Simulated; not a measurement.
# Se8Al4Li4, r2SCAN: a self-consistent calculation at fixed positions

Program: an electronic-structure code (development build), plane waves with its own PAW datasets. The cell is a crystal's, with a point defect. It was generated, and needn't be a real material.

## Input

Lengths are in Å, energies in eV and positions fractional. Keys for the starting density, mixing and convergence are left out.

```yaml
crystal:
  lattice:
    - [7.022663, -0.107687, 0.109762]
    - [-0.130462, 7.788312, 0.041873]
    - [0.104948, 0.033048, 6.828198]
  atoms:
    - { symbol: Se, position: [0.100447, 0.095462, 0.627512] }
    - { symbol: Se, position: [0.916586, 0.869281, 0.168436] }
    - { symbol: Se, position: [0.468119, 0.615919, 0.138567] }
    - { symbol: Se, position: [0.59864, 0.370368, 0.59484] }
    - { symbol: Se, position: [0.398307, 0.162315, 0.112425] }
    - { symbol: Se, position: [0.565271, 0.853903, 0.626888] }
    - { symbol: Al, position: [0.058395, 0.652797, 0.593783] }
    - { symbol: Se, position: [0.903359, 0.339784, 0.107482] }
    - { symbol: Al, position: [0.054755, 0.114421, 0.945159] }
    - { symbol: Al, position: [0.936609, 0.874147, 0.526682] }
    - { symbol: Al, position: [0.393632, 0.62631, 0.486416] }
    - { symbol: Se, position: [0.595538, 0.360136, 0.024789] }
    - { symbol: Li, position: [0.076331, 0.630505, 0.983458] }
    - { symbol: Li, position: [0.9506, 0.389109, 0.519135] }
    - { symbol: Li, position: [0.403827, 0.134581, 0.500343] }
    - { symbol: Li, position: [0.589777, 0.873071, 0.026141] }
kpoints:
  mp_grid: { grid: [3, 3, 3], shift: [0.0, 0.5, 0.0] }
magnetization:
  spin_polarized: false
scf:
  occupations: { method: fermi_dirac, width: 0.0589 }
  lower_state_search: "off"
hamiltonian:
  pseudopotentials: { kind: paw }
  xc: r2scan
basis:
  ecutwfc: 500
```

## Result

- Free energy: -46811.0812 eV per cell, -2925.6926 eV per atom (its zero depends on the PAW datasets)
- Energy extrapolated to zero smearing: -46811.0442 eV per cell
- Valence electrons: 152
- k-points at the start of the run: 14
- Spin: not polarised

Electrons near each atom are the smooth valence density's integral over a sphere (radii in Å: Se 1.40, Al 1.40, Li 1.40). The spheres may overlap, only waves up to 11 Å⁻¹ are summed, and the values aren't ionic charges.

| Atom | Electrons |
|---|---|
| Se 1 | 15.42 |
| Se 2 | 15.12 |
| Se 3 | 15.20 |
| Se 4 | 15.03 |
| Se 5 | 15.32 |
| Se 6 | 15.12 |
| Al 7 | 2.39 |
| Se 8 | 15.25 |
| Al 9 | 2.21 |
| Al 10 | 2.61 |
| Al 11 | 2.16 |
| Se 12 | 15.39 |
| Li 13 | 2.59 |
| Li 14 | 2.73 |
| Li 15 | 2.97 |
| Li 16 | 2.84 |

Long-wave Fourier components of the smooth valence density, as the integral over the cell of the density times exp(-iG·r), in electrons:

| h k l | d, Å | Re | Im |
|---|---|---|---|
| 0 1 0 | 7.785 | 0.65 | -19.4 |
| 1 0 0 | 7.017 | -22.5 | 15.7 |
| 0 0 1 | 6.825 | 16.7 | -13.3 |
| 1 -1 0 | 5.298 | 20.4 | -15.1 |
| 0 1 1 | 5.160 | -12.2 | -0.06 |
| 1 1 0 | 5.131 | 18.1 | -13.5 |
| 0 1 -1 | 5.105 | -17.1 | -18.4 |
| 1 0 1 | 4.971 | -0.62 | 2.19 |
| 1 0 -1 | 4.818 | -5.77 | 8.60 |
| 1 -1 1 | 4.218 | -7.12 | -10.9 |
| 1 1 1 | 4.162 | 18.9 | 6.22 |
| 1 -1 -1 | 4.153 | -0.76 | -5.64 |
| 1 1 -1 | 4.043 | -6.85 | 13.0 |
| 0 2 0 | 3.893 | -12.8 | 23.3 |

This state isn't known to be the ground state.
